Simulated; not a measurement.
# Th2S4, PBE with spin-orbit coupling: a self-consistent calculation at fixed positions

Program: an electronic-structure code (development build), plane waves with its own PAW datasets. The cell is a known structure type with other elements put in, at an estimated volume. It was generated, and needn't be a real material.

## Input

Lengths are in Å, energies in eV and positions fractional. Keys for the starting density, mixing and convergence are left out.

```yaml
crystal:
  lattice:
    - [3.606193, 0.0, 0.0]
    - [-1.803097, 3.123057, 0.0]
    - [0.0, 0.0, 13.163584]
  atoms:
    - { symbol: Th, position: [0.0, 0.0, 0.25] }
    - { symbol: Th, position: [0.0, 0.0, 0.75] }
    - { symbol: S, position: [0.33333, 0.66667, 0.1212] }
    - { symbol: S, position: [0.66666, 0.33333, 0.6212] }
    - { symbol: S, position: [0.33333, 0.66667, 0.3788] }
    - { symbol: S, position: [0.66667, 0.33334, 0.8788] }
kpoints:
  mp_grid: { grid: [6, 6, 2], shift: [0.0, 0.0, 0.5] }
magnetization:
  noncollinear: true
  spin_orbit: true
scf:
  occupations: { method: fermi_dirac }
hamiltonian:
  pseudopotentials: { kind: paw_fr }
  xc: pbe
basis:
  ecutwfc: 420
```

## Result

- Free energy: -30230.1982 eV per cell, -5038.3664 eV per atom (its zero depends on the PAW datasets)
- Energy extrapolated to zero smearing: -30230.1974 eV per cell
- Valence electrons: 48
- k-points at the start of the run: 7
- Spin: spinor wavefunctions, with every site's spin moment under 0.01 μB

Electrons near each atom are the smooth valence density's integral over a sphere (radii in Å: Th 1.40, S 1.32). The spheres may overlap, only waves up to 11 Å⁻¹ are summed, and the values aren't ionic charges.

| Atom | Electrons |
|---|---|
| Th 1 | 8.79 |
| Th 2 | 8.79 |
| S 3 | 5.48 |
| S 4 | 5.48 |
| S 5 | 5.48 |
| S 6 | 5.48 |

Long-wave Fourier components of the smooth valence density, as its integral over the cell times exp(-iG·r), in electrons:

| h k l | d, Å | Re | Im |
|---|---|---|---|
| 0 0 2 | 6.582 | -17.3 | 0.00 |
| 0 0 4 | 3.291 | -3.12 | 0.00 |
| 0 1 0 | 3.123 | 2.66 | 0.00 |
| 1 0 0 | 3.123 | 2.66 | 0.00 |
| 1 -1 0 | 3.123 | 2.66 | 0.00 |
| 0 1 1 | 3.039 | 6.76 | 0.00 |
| 0 1 -1 | 3.039 | -6.76 | 0.00 |
| 1 0 1 | 3.039 | -6.76 | 0.00 |
| 1 0 -1 | 3.039 | 6.76 | 0.00 |
| 1 -1 1 | 3.039 | 6.76 | 0.00 |
| 1 -1 -1 | 3.039 | -6.76 | 0.00 |
| 1 0 2 | 2.821 | -6.97 | 0.00 |
| 1 0 -2 | 2.821 | -6.97 | 0.00 |
| 0 1 2 | 2.821 | -6.97 | 0.00 |

This state isn't known to be the ground state.
